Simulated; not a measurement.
# Ru3TmB2, PBE +U: a self-consistent calculation at fixed positions

Program: an electronic-structure code (development build), plane waves with its own PAW datasets. The cell is strained, with displaced atoms. It was generated, and needn't be a real material.

## Input

Lengths are in Å, energies in eV and positions fractional. Keys for the starting density, mixing and convergence are left out.

```yaml
crystal:
  lattice:
    - [2.812577, 4.781683, 0.040716]
    - [-2.697557, 4.715276, 0.113825]
    - [-0.040323, 0.049212, 2.994659]
  atoms:
    - { symbol: Ru, position: [0.507686, 0.499831, 0.495475], spin: 2.0 }
    - { symbol: Ru, position: [0.491725, 0.993378, 0.493422], spin: 2.0 }
    - { symbol: Ru, position: [0.983674, 0.515521, 0.485861], spin: 2.0 }
    - { symbol: Tm, position: [0.99339, 0.996347, 0.956537], spin: 2.0 }
    - { symbol: B, position: [0.327717, 0.301173, 0.976424] }
    - { symbol: B, position: [0.642474, 0.680785, 0.018519] }
kpoints:
  mp_grid: { grid: [4, 4, 6], shift: [0.0, 0.5, 0.0] }
magnetization:
  spin_polarized: true
scf:
  occupations: { method: gaussian, width: 0.0134 }
hamiltonian:
  pseudopotentials: { kind: paw }
  xc: pbe
  hubbard:
    projectors: all-electron-ortho-atomic
    sites:
      - { species: Ru, l: d, u_eff: 3.97 }
      - { species: Tm, l: f, u_eff: 5.19 }
basis:
  ecutwfc: 420
```

## Result

- Free energy: -30849.1785 eV per cell, -5141.5297 eV per atom (its zero depends on the PAW datasets)
- Energy extrapolated to zero smearing: -30849.1784 eV per cell
- Valence electrons: 77
- k-points at the start of the run: 48
- Spin: collinear
- Total spin moment of the cell: about 2.6 μB

Electrons near each atom are the smooth valence density's integral over a sphere (radii in Å: Ru 1.40, Tm 1.40, B 1.15). The spheres may overlap, only waves up to 11 Å⁻¹ are summed, and the values aren't ionic charges. The spin moments are the program's own, from other spheres that don't overlap.

| Atom | Electrons | Spin moment, μB |
|---|---|---|
| Ru 1 | 15.55 | 0.54 |
| Ru 2 | 15.83 | 0.05 |
| Ru 3 | 15.53 | 0.11 |
| Tm 4 | 20.80 | 1.77 |
| B 5 | 3.06 | -0.02 |
| B 6 | 3.31 | -0.02 |

Long-wave Fourier components of the smooth valence density, as its integral over the cell times exp(-iG·r), in electrons:

| h k l | d, Å | Re | Im |
|---|---|---|---|
| 1 0 0 | 4.816 | 3.78 | 1.87 |
| 1 1 0 | 4.745 | 3.66 | -1.05 |
| 0 1 0 | 4.713 | 4.65 | 2.15 |
| 0 0 1 | 2.993 | -11.3 | 2.71 |
| 2 1 0 | 2.773 | 7.91 | 3.36 |
| 1 -1 0 | 2.754 | 8.16 | -1.97 |
| 1 2 0 | 2.714 | 7.86 | 0.18 |
| 0 1 1 | 2.573 | 21.4 | 3.61 |
| 1 1 1 | 2.570 | 20.1 | 6.50 |
| 1 0 -1 | 2.550 | 20.5 | -3.99 |
| 1 0 1 | 2.534 | 20.6 | 3.31 |
| 1 1 -1 | 2.494 | 20.6 | -2.65 |
| 0 1 -1 | 2.482 | 20.1 | -5.14 |
| 2 0 0 | 2.408 | 35.4 | 2.57 |

This state isn't known to be the ground state. An open f shell has many self-consistent states, and a run often ends in a higher one.
